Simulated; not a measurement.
# Au2Pb4, r2SCAN: a self-consistent calculation at fixed positions

Program: an electronic-structure code (development build), plane waves with its own PAW datasets. The cell is a known structure type with other elements put in, at an estimated volume. It was generated, and needn't be a real material.

## Input

Lengths are in Å, energies in eV and positions fractional. Keys for the starting density, mixing and convergence are left out.

```yaml
crystal:
  lattice:
    - [-3.512348, 3.512348, 2.989972]
    - [3.512348, -3.512348, 2.989972]
    - [3.512348, 3.512348, -2.989972]
  atoms:
    - { symbol: Au, position: [0.25, 0.25, 0.0] }
    - { symbol: Au, position: [0.75, 0.75, 0.0] }
    - { symbol: Pb, position: [0.6636, 0.1636, 0.8272] }
    - { symbol: Pb, position: [0.1636, 0.3364, 0.5] }
    - { symbol: Pb, position: [0.3364, 0.8364, 0.1728] }
    - { symbol: Pb, position: [0.8364, 0.6636, 0.5] }
kpoints:
  mp_grid: { grid: [4, 4, 4], shift: [0.0, 0.0, 0.0] }
magnetization:
  spin_polarized: false
scf:
  occupations: { method: fermi_dirac }
  lower_state_search: "off"
hamiltonian:
  pseudopotentials: { kind: paw }
  xc: r2scan
basis:
  ecutwfc: 500
```

## Result

- Free energy: -74010.7642 eV per cell, -12335.1274 eV per atom (its zero depends on the PAW datasets)
- Energy extrapolated to zero smearing: -74010.7310 eV per cell
- Valence electrons: 94
- k-points at the start of the run: 13
- Spin: not polarised

Electrons near each atom are the smooth valence density's integral over a sphere (radii in Å: Au 1.40, Pb 1.40). The spheres may overlap, only waves up to 11 Å⁻¹ are summed, and the values aren't ionic charges.

| Atom | Electrons |
|---|---|
| Au 1 | 17.90 |
| Au 2 | 17.90 |
| Pb 3 | 12.02 |
| Pb 4 | 12.02 |
| Pb 5 | 12.02 |
| Pb 6 | 12.02 |

Long-wave Fourier components of the smooth valence density, as its integral over the cell times exp(-iG·r), in electrons:

| h k l | d, Å | Re | Im |
|---|---|---|---|
| 1 -1 0 | 4.967 | 20.0 | 0.00 |
| 0 0 1 | 4.967 | 20.0 | 0.00 |
| 1 -1 -1 | 3.512 | 10.4 | 0.00 |
| 1 -1 1 | 3.512 | 10.4 | 0.00 |
| 1 1 -1 | 2.990 | 6.33 | 0.00 |
| 1 -2 0 | 2.781 | -20.9 | 0.00 |
| 0 1 1 | 2.781 | 20.9 | 0.00 |
| 0 1 -2 | 2.781 | -20.9 | 0.00 |
| 1 0 1 | 2.781 | -20.9 | 0.00 |
| 1 0 -2 | 2.781 | 20.9 | 0.00 |
| 1 -2 1 | 2.781 | 20.9 | 0.00 |
| 2 -1 0 | 2.781 | 20.9 | 0.00 |
| 2 -1 -1 | 2.781 | -20.9 | 0.00 |
| 0 2 -1 | 2.562 | -26.7 | 0.00 |

This state isn't known to be the ground state.
